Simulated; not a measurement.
# Tb2O4, PBE: a self-consistent calculation at fixed positions

Program: an electronic-structure code (development build), plane waves with its own PAW datasets. The cell matches entry 9009045 of the Crystallography Open Database, at 1.022 times its volume per atom.

## Input

Lengths are in Å, energies in eV and positions fractional. Keys for the starting density, mixing and convergence are left out.

```yaml
crystal:
  lattice:
    - [0.0, 5.25720476, 5.25720476]
    - [2.62860238, 0.0, 2.62860238]
    - [2.62860238, 2.62860238, 0.0]
  atoms:
    - { symbol: Tb, position: [0.0, 0.0, 0.0], spin: 6.0 }
    - { symbol: Tb, position: [0.5, 0.0, 0.0], spin: -6.0 }
    - { symbol: O, position: [0.125, 0.25, 0.25] }
    - { symbol: O, position: [0.625, 0.25, 0.25] }
    - { symbol: O, position: [0.375, 0.75, 0.75] }
    - { symbol: O, position: [0.875, 0.75, 0.75] }
kpoints:
  mp_grid: { grid: [3, 6, 6], shift: [0.0, 0.0, 0.0] }
magnetization:
  spin_polarized: true
scf:
  occupations: { method: fermi_dirac }
hamiltonian:
  pseudopotentials: { kind: paw }
  xc: pbe
basis:
  ecutwfc: 420
```

## Result

- Free energy: -22165.5299 eV per cell, -3694.2550 eV per atom (its zero depends on the PAW datasets)
- Energy extrapolated to zero smearing: -22165.5163 eV per cell
- Valence electrons: 62
- k-points at the start of the run: 56 (the crystal's symmetry wasn't imposed)
- Spin: collinear
- Total spin moment of the cell: about 0.0 μB

Electrons near each atom are the smooth valence density's integral over a sphere (radii in Å: Tb 1.40, O 0.95). The spheres may overlap, only waves up to 11 Å⁻¹ are summed, and the values aren't ionic charges. The spin moments are the program's own, from other spheres that don't overlap.

| Atom | Electrons | Spin moment, μB |
|---|---|---|
| Tb 1 | 16.94 | 6.22 |
| Tb 2 | 16.94 | -6.22 |
| O 3 | 5.70 | 0.12 |
| O 4 | 5.70 | -0.12 |
| O 5 | 5.70 | -0.12 |
| O 6 | 5.70 | 0.12 |

Long-wave Fourier components of the smooth valence density, as its integral over the cell times exp(-iG·r), in electrons:

| h k l | d, Å | Re | Im |
|---|---|---|---|
| 0 0 1 | 3.035 | 23.1 | 0.00 |
| 0 1 0 | 3.035 | 23.1 | 0.00 |
| 2 0 0 | 3.035 | 23.1 | 0.00 |
| 2 1 1 | 3.035 | 23.1 | 0.00 |
| 0 1 1 | 2.629 | 3.95 | 0.00 |
| 2 0 1 | 2.629 | 3.95 | 0.00 |
| 2 1 0 | 2.629 | 3.95 | 0.00 |
| 0 1 -1 | 1.859 | 24.3 | 0.00 |
| 2 0 -1 | 1.859 | 24.3 | 0.00 |
| 2 1 2 | 1.859 | 24.3 | 0.00 |
| 2 2 1 | 1.859 | 24.3 | 0.00 |
| 2 -1 0 | 1.859 | 24.3 | 0.00 |
| 4 1 1 | 1.859 | 24.3 | 0.00 |
| 0 1 2 | 1.585 | 10.1 | 0.00 |

This state isn't known to be the ground state. An open f shell has many self-consistent states, and a run often ends in a higher one.
